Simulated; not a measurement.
# F6CrHg, PBE with spin-orbit coupling: a self-consistent calculation at fixed positions

Program: an electronic-structure code (development build), plane waves with its own PAW datasets. The cell is strained, with displaced atoms. It was generated, and needn't be a real material.

## Input

Lengths are in Å, energies in eV and positions fractional. Keys for the starting density, mixing and convergence are left out.

```yaml
crystal:
  lattice:
    - [5.351773, 0.021736, -0.042561]
    - [-2.657062, 4.55888, 0.037513]
    - [-0.052015, -3.029115, 4.82076]
  atoms:
    - { symbol: F, position: [0.219449, 0.825927, 0.794701] }
    - { symbol: F, position: [0.953714, 0.177961, 0.800328] }
    - { symbol: F, position: [0.605868, 0.528767, 0.810496] }
    - { symbol: F, position: [0.798205, 0.130955, 0.201332] }
    - { symbol: F, position: [0.054662, 0.815598, 0.21828] }
    - { symbol: F, position: [0.345125, 0.391, 0.224615] }
    - { symbol: Cr, position: [0.036452, 0.024695, 0.00851] }
    - { symbol: Hg, position: [0.521344, 0.014602, 0.51514] }
kpoints:
  mp_grid: { grid: [4, 5, 4], shift: [0.5, 0.0, 0.5] }
magnetization:
  noncollinear: true
  spin_orbit: true
scf:
  occupations: { method: fermi_dirac }
hamiltonian:
  pseudopotentials: { kind: paw_fr }
  xc: pbe
total_charge: -1
basis:
  ecutwfc: 420
```

## Result

- Free energy: -22074.9755 eV per cell, -2759.3719 eV per atom (its zero depends on the PAW datasets)
- Energy extrapolated to zero smearing: -22074.8147 eV per cell
- Valence electrons: 77
- k-points at the start of the run: 40
- Spin: spinor wavefunctions, with every site's spin moment under 0.01 μB

Electrons near each atom are the smooth valence density's integral over a sphere (radii in Å: F 0.96, Cr 1.40, Hg 1.40). The spheres may overlap, only waves up to 11 Å⁻¹ are summed, and the values aren't ionic charges.

| Atom | Electrons |
|---|---|
| F 1 | 6.70 |
| F 2 | 6.71 |
| F 3 | 6.68 |
| F 4 | 6.72 |
| F 5 | 6.68 |
| F 6 | 6.84 |
| Cr 7 | 15.43 |
| Hg 8 | 18.45 |

Long-wave Fourier components of the smooth valence density, as its integral over the cell times exp(-iG·r), in electrons:

| h k l | d, Å | Re | Im |
|---|---|---|---|
| 0 0 1 | 4.831 | 5.65 | 0.46 |
| 1 -1 0 | 4.408 | 0.31 | 0.16 |
| 1 0 0 | 4.401 | 1.82 | -2.19 |
| 0 1 -1 | 4.349 | -0.64 | 0.37 |
| 1 0 -1 | 3.923 | 27.5 | 0.29 |
| 0 1 0 | 3.878 | 26.4 | -4.61 |
| 1 -1 1 | 3.854 | 27.4 | -4.78 |
| 1 -1 -1 | 2.871 | 20.8 | 2.46 |
| 1 0 1 | 2.840 | 20.8 | -6.06 |
| 0 1 -2 | 2.829 | 21.3 | 4.30 |
| 2 -1 0 | 2.676 | 4.73 | -2.36 |
| 1 1 -1 | 2.657 | 5.71 | -8.78 |
| 1 -2 1 | 2.638 | 6.64 | 2.78 |
| 1 0 -2 | 2.469 | -7.41 | 1.81 |

A later search on this cell and these settings reached a state 157 meV per atom lower, so the state above isn't the ground state.
